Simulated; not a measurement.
# Na3SO4F, HSE06: a self-consistent calculation at fixed positions

Program: an electronic-structure code (development build), plane waves with its own PAW datasets. The cell is strained, with displaced atoms. It was generated, and needn't be a real material.

## Input

Lengths are in Å, energies in eV and positions fractional. Keys for the starting density, mixing and convergence are left out.

```yaml
crystal:
  lattice:
    - [4.856776, -0.047529, -0.006621]
    - [-0.200064, 4.819703, 0.012842]
    - [-0.157632, -0.142136, 4.75322]
  atoms:
    - { symbol: Na, position: [0.485332, 0.502407, 0.994279] }
    - { symbol: Na, position: [0.007237, 0.502296, 0.510139] }
    - { symbol: Na, position: [0.493449, 0.005275, 0.490785] }
    - { symbol: S, position: [0.495982, 0.493696, 0.500469] }
    - { symbol: O, position: [0.312212, 0.315435, 0.313446] }
    - { symbol: O, position: [0.672077, 0.669368, 0.324746] }
    - { symbol: O, position: [0.328259, 0.672066, 0.668511] }
    - { symbol: O, position: [0.664839, 0.332308, 0.66914] }
    - { symbol: F, position: [0.995841, 0.990189, 0.006532] }
kpoints:
  mp_grid: { grid: [2, 2, 2], shift: [0, 0, 0] }
magnetization:
  spin_polarized: false
scf:
  occupations: { method: fermi_dirac }
hamiltonian:
  pseudopotentials: { kind: paw }
  xc: hse06
basis:
  ecutwfc: 420
```

## Result

The hybrid ran on the mesh above. Its free energy and density were then corrected to a 4×4×4 mesh, by adding the change that a PBE run showed between the two meshes.

- Free energy: -8436.7058 eV per cell, -937.4118 eV per atom (its zero depends on the PAW datasets)
- Valence electrons: 64
- k-points at the start of the run: 8
- Spin: not polarised

Electrons near each atom are the smooth valence density's integral over a sphere (radii in Å: Na 1.40, S 1.32, O 0.95, F 0.96). The spheres may overlap, only waves up to 11 Å⁻¹ are summed, and the values aren't ionic charges.

| Atom | Electrons |
|---|---|
| Na 1 | 9.62 |
| Na 2 | 9.50 |
| Na 3 | 9.49 |
| S 4 | 11.10 |
| O 5 | 6.08 |
| O 6 | 6.08 |
| O 7 | 6.14 |
| O 8 | 6.19 |
| F 9 | 6.68 |

Long-wave Fourier components of the smooth valence density, as its integral over the cell times exp(-iG·r), in electrons:

| h k l | d, Å | Re | Im |
|---|---|---|---|
| 1 0 0 | 4.848 | -15.0 | -1.65 |
| 0 1 0 | 4.816 | -15.0 | 0.11 |
| 0 0 1 | 4.753 | -14.8 | -0.34 |
| 1 -1 0 | 3.509 | 6.60 | 0.04 |
| 1 0 -1 | 3.456 | 6.22 | 0.14 |
| 0 1 -1 | 3.431 | 6.34 | 2.02 |
| 0 1 1 | 3.337 | 5.41 | -1.06 |
| 1 0 1 | 3.335 | 5.61 | 0.01 |
| 1 1 0 | 3.331 | 5.36 | 1.10 |
| 1 -1 -1 | 2.831 | 21.4 | 12.9 |
| 1 -1 1 | 2.816 | 21.5 | -11.1 |
| 1 1 -1 | 2.785 | 21.3 | -11.6 |
| 1 1 1 | 2.674 | 20.0 | 13.0 |
| 2 0 0 | 2.424 | 15.5 | 0.75 |

This state isn't known to be the ground state.
